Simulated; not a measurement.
# Pt4Tm2, PBE: a self-consistent calculation at fixed positions

Program: an electronic-structure code (development build), plane waves with its own PAW datasets. The cell is a known structure type with other elements put in, at an estimated volume. It was generated, and needn't be a real material.

## Input

Lengths are in Å, energies in eV and positions fractional. Keys for the starting density, mixing and convergence are left out.

```yaml
crystal:
  lattice:
    - [0.0, 3.5125935, 0.0]
    - [7.025187, 0.0, 0.0]
    - [1.75629625, 1.75629625, -4.28759992]
  atoms:
    - { symbol: Pt, position: [0.333, 0.1665, 0.334] }
    - { symbol: Pt, position: [0.333, 0.6665, 0.334] }
    - { symbol: Pt, position: [0.667, 0.3335, 0.666] }
    - { symbol: Pt, position: [0.667, 0.8335, 0.666] }
    - { symbol: Tm, position: [0.0, 0.0, 0.0], spin: 2.0 }
    - { symbol: Tm, position: [0.0, 0.5, 0.0], spin: 2.0 }
kpoints:
  mp_grid: { grid: [6, 3, 4], shift: [0.5, 0.5, 0.0] }
magnetization:
  spin_polarized: true
scf:
  occupations: { method: gaussian, width: 0.0847 }
hamiltonian:
  pseudopotentials: { kind: paw }
  xc: pbe
basis:
  ecutwfc: 420
```

## Result

- Free energy: -75918.7861 eV per cell, -12653.1310 eV per atom (its zero depends on the PAW datasets)
- Energy extrapolated to zero smearing: -75918.7531 eV per cell
- Valence electrons: 118
- k-points at the start of the run: 36
- Spin: collinear
- Total spin moment of the cell: about 3.7 μB

Electrons near each atom are the smooth valence density's integral over a sphere (radii in Å: Pt 1.40, Tm 1.40). The spheres may overlap, only waves up to 11 Å⁻¹ are summed, and the values aren't ionic charges. The spin moments are the program's own, from other spheres that don't overlap.

| Atom | Electrons | Spin moment, μB |
|---|---|---|
| Pt 1 | 16.98 | 0.13 |
| Pt 2 | 16.98 | 0.13 |
| Pt 3 | 16.98 | 0.13 |
| Pt 4 | 16.98 | 0.13 |
| Tm 5 | 21.13 | 1.62 |
| Tm 6 | 21.13 | 1.62 |

Long-wave Fourier components of the smooth valence density, as its integral over the cell times exp(-iG·r), in electrons:

| h k l | d, Å | Re | Im |
|---|---|---|---|
| 0 0 1 | 4.288 | 9.19 | 0.00 |
| 0 2 0 | 3.251 | 9.57 | 0.00 |
| 1 0 0 | 3.251 | 9.57 | 0.00 |
| 1 0 1 | 3.251 | 9.56 | 0.00 |
| 0 2 1 | 3.251 | 9.56 | 0.00 |
| 1 2 1 | 2.484 | 63.1 | 0.00 |
| 1 -2 0 | 2.484 | 63.1 | 0.00 |
| 0 2 -1 | 2.217 | 55.5 | 0.00 |
| 1 0 2 | 2.217 | 55.5 | 0.00 |
| 1 0 -1 | 2.217 | 55.5 | 0.00 |
| 0 2 2 | 2.217 | 55.5 | 0.00 |
| 1 2 0 | 2.149 | 10.2 | 0.00 |
| 1 -2 1 | 2.149 | 10.2 | 0.00 |
| 1 2 2 | 2.149 | 10.2 | 0.00 |

This state isn't known to be the ground state. An open f shell has many self-consistent states, and a run often ends in a higher one.
